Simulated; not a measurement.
# N4S4Sr2C4, r2SCAN: a self-consistent calculation at fixed positions

Program: an electronic-structure code (development build), plane waves with its own PAW datasets. The cell is disordered. It was generated, and needn't be a real material.

## Input

Lengths are in Å, energies in eV and positions fractional. Keys for the starting density, mixing and convergence are left out.

```yaml
crystal:
  lattice:
    - [6.338336, 3.44635, 0.864487]
    - [-1.556083, 5.708743, -0.114621]
    - [0.081903, 0.515138, 7.376797]
  atoms:
    - { symbol: "N", position: [0.088753, 0.886489, 0.965589] }
    - { symbol: "N", position: [0.510798, 0.725656, 0.39297] }
    - { symbol: "N", position: [0.222186, 0.642248, 0.484883] }
    - { symbol: "N", position: [0.956487, 0.307457, 0.92076] }
    - { symbol: S, position: [0.639741, 0.3149, 0.234793] }
    - { symbol: S, position: [0.782911, 0.530651, 0.555569] }
    - { symbol: S, position: [0.964144, 0.762374, 0.28068] }
    - { symbol: S, position: [0.756332, 0.074945, 0.53967] }
    - { symbol: Sr, position: [0.194541, 0.19819, 0.276312] }
    - { symbol: Sr, position: [0.662254, 0.801404, 0.970725] }
    - { symbol: C, position: [0.072749, 0.957786, 0.66188] }
    - { symbol: C, position: [0.430995, 0.976756, 0.635342] }
    - { symbol: C, position: [0.216694, 0.333693, 0.690642] }
    - { symbol: C, position: [0.640417, 0.315685, 0.826183] }
kpoints:
  mp_grid: { grid: [3, 3, 3], shift: [0.0, 0.0, 0.0] }
magnetization:
  spin_polarized: false
scf:
  occupations: { method: fermi_dirac, width: 0.0624 }
  lower_state_search: "off"
hamiltonian:
  pseudopotentials: { kind: paw }
  xc: r2scan
basis:
  ecutwfc: 500
```

## Result

- Free energy: -13242.2861 eV per cell, -945.8776 eV per atom (its zero depends on the PAW datasets)
- Energy extrapolated to zero smearing: -13242.2336 eV per cell
- Valence electrons: 80
- k-points at the start of the run: 14
- Spin: not polarised

Electrons near each atom are the smooth valence density's integral over a sphere (radii in Å: N 1.02, S 1.32, Sr 1.40, C 1.06). The spheres may overlap, only waves up to 11 Å⁻¹ are summed, and the values aren't ionic charges.

| Atom | Electrons |
|---|---|
| N 1 | 4.16 |
| N 2 | 4.17 |
| N 3 | 4.17 |
| N 4 | 4.14 |
| S 5 | 4.95 |
| S 6 | 4.86 |
| S 7 | 4.96 |
| S 8 | 4.87 |
| Sr 9 | 7.85 |
| Sr 10 | 7.86 |
| C 11 | 2.90 |
| C 12 | 2.95 |
| C 13 | 2.88 |
| C 14 | 2.97 |

Long-wave Fourier components of the smooth valence density, as the integral over the cell of the density times exp(-iG·r), in electrons:

| h k l | d, Å | Re | Im |
|---|---|---|---|
| 0 0 1 | 7.298 | -7.12 | -1.69 |
| 1 0 0 | 6.993 | 4.56 | 5.29 |
| 0 1 0 | 5.765 | 4.58 | 1.14 |
| 1 0 1 | 5.493 | -0.14 | 5.95 |
| 1 1 0 | 5.029 | -0.47 | -5.63 |
| 1 0 -1 | 4.697 | 6.04 | 5.08 |
| 0 1 1 | 4.543 | 4.22 | 0.86 |
| 0 1 -1 | 4.504 | 1.92 | -3.30 |
| 1 1 1 | 4.394 | -0.45 | -1.61 |
| 1 -1 0 | 4.031 | 4.13 | -0.68 |
| 1 1 -1 | 3.928 | -3.09 | -3.68 |
| 1 -1 1 | 3.660 | 2.50 | -6.34 |
| 0 0 2 | 3.649 | 3.75 | 5.36 |
| 2 0 0 | 3.496 | -4.85 | -15.1 |

This state isn't known to be the ground state.
